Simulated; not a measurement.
# SiC2PH5, PBE: a self-consistent calculation at fixed positions

Program: an electronic-structure code (development build), plane waves with its own PAW datasets. The system is an isolated atom, molecule or cluster in a periodic box.

## Input

Lengths are in Å, energies in eV and positions fractional. Keys for the starting density, mixing and convergence are left out.

```yaml
crystal:
  lattice:
    - [12.024168, 0.0, 0.0]
    - [0.0, 13.816324, 0.0]
    - [0.0, 0.0, 12.274248]
  atoms:
    - { symbol: Si, position: [0.549963909, 0.479602344, 0.508144035] }
    - { symbol: C, position: [0.499395053, 0.567154929, 0.541415948] }
    - { symbol: C, position: [0.416342819, 0.64507011, 0.580543523] }
    - { symbol: P, position: [0.662657633, 0.352226015, 0.457819504] }
    - { symbol: H, position: [0.452555451, 0.706415306, 0.537636625] }
    - { symbol: H, position: [0.337342367, 0.635837509, 0.550261471] }
    - { symbol: H, position: [0.432851654, 0.655773852, 0.669530775] }
    - { symbol: H, position: [0.657145129, 0.375957833, 0.330469225] }
    - { symbol: H, position: [0.577414584, 0.293584694, 0.439689406] }
kpoints:
  mp_grid: { grid: [1, 1, 1], shift: [0.0, 0.0, 0.0] }
magnetization:
  spin_polarized: false
scf:
  occupations: { method: gaussian, width: 0.0107 }
  lower_state_search: "off"
hamiltonian:
  pseudopotentials: { kind: paw }
  xc: pbe
basis:
  ecutwfc: 420
```

## Result

- Free energy: -1966.8595 eV per cell, -218.5399 eV per atom (its zero depends on the PAW datasets)
- Energy extrapolated to zero smearing: -1966.8595 eV per cell
- Valence electrons: 22
- k-points at the start of the run: 1
- Spin: not polarised

Electrons near each atom are the smooth valence density's integral over a sphere (radii in Å: Si 1.40, C 1.06, P 1.39, H 0.66). The spheres may overlap, only waves up to 11 Å⁻¹ are summed, and the values aren't ionic charges.

| Atom | Electrons |
|---|---|
| Si 1 | 4.45 |
| C 2 | 4.23 |
| C 3 | 4.61 |
| P 4 | 4.76 |
| H 5 | 0.88 |
| H 6 | 0.95 |
| H 7 | 0.83 |
| H 8 | 0.62 |
| H 9 | 0.81 |

Long-wave Fourier components of the smooth valence density, as its integral over the cell times exp(-iG·r), in electrons:

| h k l | d, Å | Re | Im |
|---|---|---|---|
| 0 1 0 | 13.816 | -15.0 | 1.38 |
| 0 0 1 | 12.274 | -19.1 | 2.09 |
| 1 0 0 | 12.024 | -16.9 | 2.87 |
| 0 1 1 | 9.176 | 8.37 | -2.67 |
| 0 1 -1 | 9.176 | 17.9 | 0.48 |
| 1 1 0 | 9.070 | 18.6 | -4.74 |
| 1 -1 0 | 9.070 | 5.09 | 0.78 |
| 1 0 1 | 8.589 | 18.0 | -5.05 |
| 1 0 -1 | 8.589 | 11.4 | -0.05 |
| 1 1 1 | 7.295 | -14.5 | 5.70 |
| 1 1 -1 | 7.295 | -17.8 | 2.33 |
| 1 -1 1 | 7.295 | -10.2 | 1.39 |
| 1 -1 -1 | 7.295 | 0.70 | -2.49 |
| 0 2 0 | 6.908 | 1.52 | -2.47 |

This state isn't known to be the ground state.
